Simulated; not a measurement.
# Mn4O12Li4, PBE +U: a self-consistent calculation at fixed positions

Program: an electronic-structure code (development build), plane waves with its own PAW datasets. The cell is a known structure type with other elements put in, at an estimated volume. It was generated, and needn't be a real material.

## Input

Lengths are in Å, energies in eV and positions fractional. Keys for the starting density, mixing and convergence are left out.

```yaml
crystal:
  lattice:
    - [2.50127917, 4.33234667, 0.0]
    - [-5.00256032, 5.77646256, 4.48925277]
    - [2.50127917, 1.44411589, 4.48925277]
  atoms:
    - { symbol: Mn, position: [0.49991, 0.50003, 0.50015], spin: 4.5 }
    - { symbol: Mn, position: [0.99991, 3.0e-05, 0.00015], spin: -4.5 }
    - { symbol: Mn, position: [0.24991, 0.25003, 0.25015], spin: 4.5 }
    - { symbol: Mn, position: [0.74991, 0.75003, 0.75015], spin: -4.5 }
    - { symbol: O, position: [0.10123, 0.17918, 0.01108] }
    - { symbol: O, position: [0.60123, 0.67918, 0.51108] }
    - { symbol: O, position: [0.085485, 0.556155, 0.634105] }
    - { symbol: O, position: [0.585485, 0.056155, 0.134105] }
    - { symbol: O, position: [0.027895, 0.859795, 0.330465] }
    - { symbol: O, position: [0.527895, 0.359795, 0.830465] }
    - { symbol: O, position: [0.45851, 0.92918, 0.76108] }
    - { symbol: O, position: [0.95851, 0.42918, 0.26108] }
    - { symbol: O, position: [0.474255, 0.306155, 0.384105] }
    - { symbol: O, position: [0.974255, 0.806155, 0.884105] }
    - { symbol: O, position: [0.031845, 0.109795, 0.580465] }
    - { symbol: O, position: [0.531845, 0.609795, 0.080465] }
    - { symbol: Li, position: [0.07775, 0.64075, 0.20375] }
    - { symbol: Li, position: [0.57775, 0.14075, 0.70375] }
    - { symbol: Li, position: [0.32775, 0.89075, 0.45375] }
    - { symbol: Li, position: [0.82775, 0.39075, 0.95375] }
kpoints:
  mp_grid: { grid: [4, 3, 4], shift: [0.5, 0.0, 0.5] }
magnetization:
  spin_polarized: true
scf:
  occupations: { method: fermi_dirac }
hamiltonian:
  pseudopotentials: { kind: paw }
  xc: pbe
  hubbard:
    projectors: all-electron-ortho-atomic
    sites: [{ species: Mn, l: d, u_eff: 4.61 }]
basis:
  ecutwfc: 420
```

## Result

- Free energy: -23210.6507 eV per cell, -1160.5325 eV per atom (its zero depends on the PAW datasets)
- Energy extrapolated to zero smearing: -23210.4658 eV per cell
- Valence electrons: 144
- k-points at the start of the run: 24
- Spin: collinear
- Total spin moment of the cell: about -8.0 μB

Electrons near each atom are the smooth valence density's integral over a sphere (radii in Å: Mn 1.40, O 0.95, Li 1.40). The spheres may overlap, only waves up to 11 Å⁻¹ are summed, and the values aren't ionic charges. The spin moments are the program's own, from other spheres that don't overlap.

| Atom | Electrons | Spin moment, μB |
|---|---|---|
| Mn 1 | 15.54 | -2.79 |
| Mn 2 | 15.54 | -2.79 |
| Mn 3 | 15.54 | -2.79 |
| Mn 4 | 15.54 | -2.79 |
| O 5 | 5.61 | 0.39 |
| O 6 | 5.61 | 0.39 |
| O 7 | 5.61 | 0.39 |
| O 8 | 5.61 | 0.39 |
| O 9 | 5.61 | 0.39 |
| O 10 | 5.61 | 0.39 |
| O 11 | 5.61 | 0.39 |
| O 12 | 5.61 | 0.39 |
| O 13 | 5.61 | 0.39 |
| O 14 | 5.61 | 0.39 |
| O 15 | 5.61 | 0.39 |
| O 16 | 5.61 | 0.39 |
| Li 17 | 3.47 | 0.00 |
| Li 18 | 3.47 | 0.00 |
| Li 19 | 3.47 | 0.00 |
| Li 20 | 3.47 | 0.00 |

Long-wave Fourier components of the smooth valence density, as its integral over the cell times exp(-iG·r), in electrons:

| h k l | d, Å | Re | Im |
|---|---|---|---|
| 1 2 1 | 3.643 | 44.8 | 7.38 |
| 0 1 -1 | 3.643 | 44.8 | -7.38 |
| 1 -1 0 | 3.643 | 44.8 | -7.38 |
| 1 0 -1 | 2.659 | 35.5 | 6.98 |
| 0 3 1 | 2.659 | 35.5 | -6.98 |
| 1 1 2 | 2.659 | 35.5 | -6.98 |
| 1 3 0 | 2.501 | 21.2 | 0.00 |
| 2 1 1 | 2.501 | 21.2 | 0.00 |
| 1 -2 1 | 2.501 | 21.2 | 0.00 |
| 0 2 2 | 2.245 | 0.41 | -22.6 |
| 1 4 1 | 2.185 | 29.8 | 11.7 |
| 1 2 -1 | 2.185 | -29.8 | 11.7 |
| 2 2 2 | 2.185 | -29.8 | -11.7 |
| 2 0 0 | 2.185 | 29.8 | -11.7 |

This state isn't known to be the ground state.
